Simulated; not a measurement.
# HgOs, a composed functional: a self-consistent calculation at fixed positions

Program: an electronic-structure code (development build), plane waves with its own PAW datasets. The cell is a known structure type with other elements put in, at an estimated volume. It was generated, and needn't be a real material.

## Input

Lengths are in Å, energies in eV and positions fractional. Keys for the starting density, mixing and convergence are left out.

```yaml
crystal:
  lattice:
    - [2.97282213, 0.0, 0.0]
    - [0.0, 2.97282213, 0.0]
    - [0.0, 0.0, 3.82734546]
  atoms:
    - { symbol: Hg, position: [0.0, 0.0, 0.0] }
    - { symbol: Os, position: [0.5, 0.5, 0.5] }
kpoints:
  mp_grid: { grid: [6, 6, 5], shift: [0.5, 0.5, 0.0] }
magnetization:
  spin_polarized: false
scf:
  occupations: { method: fermi_dirac }
  lower_state_search: "off"
hamiltonian:
  pseudopotentials: { kind: paw }
  xc: { exchange: r2scan, correlation: pbe }
basis:
  ecutwfc: 500
```

## Result

- Free energy: -25219.2311 eV per cell, -12609.6156 eV per atom (its zero depends on the PAW datasets)
- Energy extrapolated to zero smearing: -25219.1809 eV per cell
- Valence electrons: 36
- k-points at the start of the run: 18
- Spin: not polarised

Electrons near each atom are the smooth valence density's integral over a sphere (radii in Å: Hg 1.40, Os 1.40). The spheres may overlap, only waves up to 11 Å⁻¹ are summed, and the values aren't ionic charges.

| Atom | Electrons |
|---|---|
| Hg 1 | 18.87 |
| Os 2 | 14.69 |

Long-wave Fourier components of the smooth valence density, as its integral over the cell times exp(-iG·r), in electrons:

| h k l | d, Å | Re | Im |
|---|---|---|---|
| 0 0 1 | 3.827 | 3.58 | 0.00 |
| 0 1 0 | 2.973 | 3.39 | 0.00 |
| 1 0 0 | 2.973 | 3.39 | 0.00 |
| 0 1 1 | 2.348 | 16.4 | 0.00 |
| 0 1 -1 | 2.348 | 16.4 | 0.00 |
| 1 0 1 | 2.348 | 16.4 | 0.00 |
| 1 0 -1 | 2.348 | 16.4 | 0.00 |
| 1 1 0 | 2.102 | 14.0 | 0.00 |
| 1 -1 0 | 2.102 | 14.0 | 0.00 |
| 0 0 2 | 1.914 | 11.9 | 0.00 |
| 1 1 1 | 1.843 | 2.39 | 0.00 |
| 1 1 -1 | 1.843 | 2.39 | 0.00 |
| 1 -1 1 | 1.843 | 2.39 | 0.00 |
| 1 -1 -1 | 1.843 | 2.39 | 0.00 |

This state isn't known to be the ground state.
